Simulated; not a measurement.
# Ga4Se8, LDA with spin-orbit coupling: a self-consistent calculation at fixed positions

Program: an electronic-structure code (development build), plane waves with its own PAW datasets. The cell is a known structure type with other elements put in, at an estimated volume. It was generated, and needn't be a real material.

## Input

Lengths are in Å, energies in eV and positions fractional. Keys for the starting density, mixing and convergence are left out.

```yaml
crystal:
  lattice:
    - [6.043753, 0.0, 0.0]
    - [0.0, 6.043753, 0.0]
    - [0.0, 0.0, 6.043753]
  atoms:
    - { symbol: Ga, position: [0.0, 0.0, 0.0] }
    - { symbol: Ga, position: [0.5, 0.0, 0.5] }
    - { symbol: Ga, position: [0.5, 0.5, 0.0] }
    - { symbol: Ga, position: [0.0, 0.5, 0.5] }
    - { symbol: Se, position: [0.375, 0.375, 0.375] }
    - { symbol: Se, position: [0.125, 0.625, 0.875] }
    - { symbol: Se, position: [0.875, 0.125, 0.625] }
    - { symbol: Se, position: [0.625, 0.875, 0.125] }
    - { symbol: Se, position: [0.625, 0.625, 0.625] }
    - { symbol: Se, position: [0.875, 0.375, 0.125] }
    - { symbol: Se, position: [0.125, 0.875, 0.375] }
    - { symbol: Se, position: [0.375, 0.125, 0.875] }
kpoints:
  mp_grid: { grid: [3, 3, 3], shift: [0.5, 0.5, 0.5] }
magnetization:
  noncollinear: true
  spin_orbit: true
scf:
  occupations: { method: fermi_dirac }
hamiltonian:
  pseudopotentials: { kind: paw_fr }
  xc: lda
basis:
  ecutwfc: 420
```

## Result

- Free energy: -57897.7041 eV per cell, -4824.8087 eV per atom (its zero depends on the PAW datasets)
- Energy extrapolated to zero smearing: -57897.5605 eV per cell
- Valence electrons: 180
- k-points at the start of the run: 4
- Spin: spinor wavefunctions, with every site's spin moment under 0.01 μB

Electrons near each atom are the smooth valence density's integral over a sphere (radii in Å: Ga 1.40, Se 1.40). The spheres may overlap, only waves up to 11 Å⁻¹ are summed, and the values aren't ionic charges.

| Atom | Electrons |
|---|---|
| Ga 1 | 12.32 |
| Ga 2 | 12.32 |
| Ga 3 | 12.32 |
| Ga 4 | 12.32 |
| Se 5 | 15.15 |
| Se 6 | 15.15 |
| Se 7 | 15.15 |
| Se 8 | 15.15 |
| Se 9 | 15.15 |
| Se 10 | 15.15 |
| Se 11 | 15.15 |
| Se 12 | 15.15 |

Long-wave Fourier components of the smooth valence density, as its integral over the cell times exp(-iG·r), in electrons:

| h k l | d, Å | Re | Im |
|---|---|---|---|
| 1 1 1 | 3.489 | 5.52 | 0.00 |
| 1 1 -1 | 3.489 | 5.52 | 0.00 |
| 1 -1 1 | 3.489 | 5.52 | 0.00 |
| 1 -1 -1 | 3.489 | 5.52 | 0.00 |
| 0 0 2 | 3.022 | 36.3 | 0.00 |
| 0 2 0 | 3.022 | 36.3 | 0.00 |
| 2 0 0 | 3.022 | 36.3 | 0.00 |
| 0 2 1 | 2.703 | 57.3 | 0.00 |
| 0 2 -1 | 2.703 | -57.3 | 0.00 |
| 1 0 2 | 2.703 | 57.3 | 0.00 |
| 1 0 -2 | 2.703 | -57.3 | 0.00 |
| 2 1 0 | 2.703 | 57.3 | 0.00 |
| 2 -1 0 | 2.703 | -57.3 | 0.00 |
| 1 1 2 | 2.467 | -37.8 | 0.00 |

This state isn't known to be the ground state.
